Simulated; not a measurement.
# SO4Co, r2SCAN0: a self-consistent calculation at fixed positions

Program: an electronic-structure code (development build), plane waves with its own PAW datasets. The cell is a known structure type with other elements put in, then strained and with its atoms displaced. It was generated, and needn't be a real material.

## Input

Lengths are in Å, energies in eV and positions fractional. Keys for the starting density, mixing and convergence are left out.

```yaml
crystal:
  lattice:
    - [-0.103816, 3.563514, 3.397693]
    - [3.52752, -0.103563, 3.39744]
    - [3.53042, 3.566161, -0.106464]
  atoms:
    - { symbol: S, position: [0.992283, 0.992556, 0.028497], spin: 0.0 }
    - { symbol: O, position: [0.873542, 0.872754, 0.895154], spin: 0.0 }
    - { symbol: O, position: [0.863792, 0.861909, 0.38902], spin: 0.0 }
    - { symbol: O, position: [0.384819, 0.875859, 0.879234], spin: 0.0 }
    - { symbol: O, position: [0.87584, 0.367777, 0.893722], spin: 0.0 }
    - { symbol: Co, position: [0.740863, 0.755947, 0.756208], spin: 3.0 }
kpoints:
  mp_grid: { grid: [4, 4, 4], shift: [0, 0, 0] }
magnetization:
  spin_polarized: true
scf:
  occupations: { method: fermi_dirac }
hamiltonian:
  pseudopotentials: { kind: paw }
  xc: r2scan0
basis:
  ecutwfc: 500
```

## Result

- Free energy: -8296.4880 eV per cell, -1382.7480 eV per atom (its zero depends on the PAW datasets)
- Energy extrapolated to zero smearing: -8296.4880 eV per cell
- Valence electrons: 47
- k-points at the start of the run: 36
- Spin: collinear
- Total spin moment of the cell: about 3.0 μB

Electrons near each atom are the smooth valence density's integral over a sphere (radii in Å: S 1.32, O 0.95, Co 1.39). The spheres may overlap, only waves up to 11 Å⁻¹ are summed, and the values aren't ionic charges. The spin moments are the program's own, from other spheres that don't overlap.

| Atom | Electrons | Spin moment, μB |
|---|---|---|
| S 1 | 9.05 | 0.08 |
| O 2 | 6.29 | 0.07 |
| O 3 | 6.29 | 0.07 |
| O 4 | 6.24 | 0.07 |
| O 5 | 6.11 | 0.07 |
| Co 6 | 21.89 | 1.94 |

Long-wave Fourier components of the smooth valence density, as the integral over the cell of the density times exp(-iG·r), in electrons:

| h k l | d, Å | Re | Im |
|---|---|---|---|
| 0 0 1 | 4.141 | 11.9 | 20.2 |
| 1 0 0 | 4.133 | 9.41 | 22.1 |
| 0 1 0 | 4.131 | 11.1 | 21.7 |
| 1 1 1 | 3.975 | 10.2 | -21.5 |
| 1 0 1 | 3.614 | -9.92 | -0.66 |
| 0 1 1 | 3.579 | -10.2 | 0.66 |
| 1 1 0 | 3.448 | -11.5 | -0.06 |
| 1 -1 0 | 2.580 | 13.0 | 1.47 |
| 0 1 -1 | 2.534 | 12.9 | -0.34 |
| 1 0 -1 | 2.522 | 12.7 | 1.94 |
| 1 1 2 | 2.507 | 12.6 | -1.27 |
| 2 1 1 | 2.458 | 12.5 | 1.57 |
| 1 2 1 | 2.446 | 12.4 | -0.02 |
| 1 -1 1 | 2.198 | -5.00 | 5.86 |

This state isn't known to be the ground state. A hybrid can settle in a wrong state on a partly filled d or f shell, so these values are doubtful.
